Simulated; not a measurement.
# Ni4Ag4S4Pd, a composed functional: a self-consistent calculation at fixed positions

Program: an electronic-structure code (development build), plane waves with its own PAW datasets. The cell is a crystal's, with a point defect. It was generated, and needn't be a real material.

## Input

Lengths are in Å, energies in eV and positions fractional. Keys for the starting density, mixing and convergence are left out.

```yaml
crystal:
  lattice:
    - [4.165813, 0.047762, -0.126378]
    - [0.077797, 6.656854, 0.066936]
    - [-0.247635, 0.080523, 8.348649]
  atoms:
    - { symbol: Ni, position: [0.008965, 0.599201, 0.720654] }
    - { symbol: Ni, position: [0.014435, 0.434974, 0.218237] }
    - { symbol: Ni, position: [0.467542, 0.093039, 0.719285] }
    - { symbol: Ni, position: [0.436114, 0.962745, 0.21281] }
    - { symbol: Ag, position: [0.929495, 0.937527, 0.5091] }
    - { symbol: Ag, position: [0.973723, 0.053447, 0.005339] }
    - { symbol: Ag, position: [0.492965, 0.396559, 0.982951] }
    - { symbol: Ag, position: [0.53145, 0.536946, 0.484643] }
    - { symbol: S, position: [0.01481, 0.192198, 0.703378] }
    - { symbol: S, position: [0.024958, 0.779252, 0.242876] }
    - { symbol: S, position: [0.525933, 0.727057, 0.740928] }
    - { symbol: S, position: [0.486783, 0.313472, 0.258791] }
    - { symbol: Pd, position: [0.08906, 0.743294, 0.97586] }
kpoints:
  mp_grid: { grid: [4, 3, 2], shift: [0.0, 0.0, 0.5] }
magnetization:
  spin_polarized: false
scf:
  occupations: { method: fermi_dirac }
  lower_state_search: "off"
hamiltonian:
  pseudopotentials: { kind: paw }
  xc: { exchange: { b88: 0.41, rpw86: 0.59 }, correlation: pbe }
total_charge: 2
basis:
  ecutwfc: 420
```

## Result

- Free energy: -64611.2535 eV per cell, -4970.0964 eV per atom (its zero depends on the PAW datasets)
- Energy extrapolated to zero smearing: -64611.0340 eV per cell
- Valence electrons: 188
- k-points at the start of the run: 12
- Spin: not polarised

Electrons near each atom are the smooth valence density's integral over a sphere (radii in Å: Ni 1.38, Ag 1.40, S 1.32, Pd 1.40). The spheres may overlap, only waves up to 11 Å⁻¹ are summed, and the values aren't ionic charges.

| Atom | Electrons |
|---|---|
| Ni 1 | 17.58 |
| Ni 2 | 17.57 |
| Ni 3 | 17.67 |
| Ni 4 | 17.43 |
| Ag 5 | 17.93 |
| Ag 6 | 18.34 |
| Ag 7 | 17.93 |
| Ag 8 | 17.93 |
| S 9 | 5.49 |
| S 10 | 5.46 |
| S 11 | 5.31 |
| S 12 | 5.47 |
| Pd 13 | 17.61 |

Long-wave Fourier components of the smooth valence density, as its integral over the cell times exp(-iG·r), in electrons:

| h k l | d, Å | Re | Im |
|---|---|---|---|
| 0 0 1 | 8.336 | 15.7 | 3.14 |
| 0 1 0 | 6.654 | 2.35 | 9.06 |
| 0 1 1 | 5.254 | -1.93 | -7.20 |
| 0 1 -1 | 5.149 | 7.54 | -10.7 |
| 0 0 2 | 4.168 | 2.36 | -19.1 |
| 1 0 0 | 4.159 | 12.1 | -8.34 |
| 1 0 -1 | 3.815 | 14.9 | -16.2 |
| 1 0 1 | 3.635 | 8.27 | -14.0 |
| 1 1 0 | 3.566 | 5.66 | 23.5 |
| 0 1 2 | 3.566 | -2.92 | -0.76 |
| 0 1 -2 | 3.500 | 4.57 | 18.6 |
| 1 -1 0 | 3.490 | -1.37 | -24.4 |
| 1 1 -1 | 3.328 | 26.2 | 7.96 |
| 0 2 0 | 3.327 | 45.7 | -2.36 |

This state isn't known to be the ground state.
